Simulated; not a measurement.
# Ag2Be4, PBE: a self-consistent calculation at fixed positions

Program: an electronic-structure code (development build), plane waves with its own PAW datasets. The cell is strained, with displaced atoms. It was generated, and needn't be a real material.

## Input

Lengths are in Å, energies in eV and positions fractional. Keys for the starting density, mixing and convergence are left out.

```yaml
crystal:
  lattice:
    - [0.003316, 3.206054, 3.288347]
    - [3.24209, 0.060773, 3.23089]
    - [3.300863, 3.20737, 0.002]
  atoms:
    - { symbol: Ag, position: [0.024119, 0.905046, 0.011397] }
    - { symbol: Ag, position: [0.247294, 0.215024, 0.299959] }
    - { symbol: Be, position: [0.613225, 0.595728, 0.636421] }
    - { symbol: Be, position: [0.150356, 0.648906, 0.608868] }
    - { symbol: Be, position: [0.660642, 0.531192, 0.181528] }
    - { symbol: Be, position: [0.697841, 0.104258, 0.581967] }
kpoints:
  mp_grid: { grid: [5, 5, 5], shift: [0.0, 0.5, 0.5] }
magnetization:
  spin_polarized: false
scf:
  occupations: { method: fermi_dirac }
  lower_state_search: "off"
hamiltonian:
  pseudopotentials: { kind: paw }
  xc: pbe
basis:
  ecutwfc: 420
```

## Result

- Free energy: -15550.7986 eV per cell, -2591.7998 eV per atom (its zero depends on the PAW datasets)
- Energy extrapolated to zero smearing: -15550.7809 eV per cell
- Valence electrons: 46
- k-points at the start of the run: 63
- Spin: not polarised

Electrons near each atom are the smooth valence density's integral over a sphere (radii in Å: Ag 1.40, Be 1.31). The spheres may overlap, only waves up to 11 Å⁻¹ are summed, and the values aren't ionic charges.

| Atom | Electrons |
|---|---|
| Ag 1 | 18.33 |
| Ag 2 | 18.37 |
| Be 3 | 2.09 |
| Be 4 | 2.19 |
| Be 5 | 2.13 |
| Be 6 | 2.22 |

Long-wave Fourier components of the smooth valence density, as its integral over the cell times exp(-iG·r), in electrons:

| h k l | d, Å | Re | Im |
|---|---|---|---|
| 1 1 1 | 3.761 | 12.9 | 18.7 |
| 0 0 1 | 3.756 | 8.10 | -13.9 |
| 1 0 0 | 3.754 | 13.6 | -15.1 |
| 0 1 0 | 3.666 | 13.5 | -5.04 |
| 0 1 1 | 3.269 | -2.16 | 7.91 |
| 1 1 0 | 3.258 | 0.08 | 2.63 |
| 1 0 1 | 3.175 | 0.59 | 0.81 |
| 1 0 -1 | 2.328 | 19.4 | 2.30 |
| 1 1 2 | 2.300 | 18.7 | -0.74 |
| 2 1 1 | 2.296 | 19.5 | 1.42 |
| 1 2 1 | 2.288 | 15.2 | 9.45 |
| 1 -1 0 | 2.256 | 16.6 | -8.61 |
| 0 1 -1 | 2.253 | 16.1 | 10.8 |
| 0 1 2 | 1.982 | 10.7 | 11.1 |

This state isn't known to be the ground state.
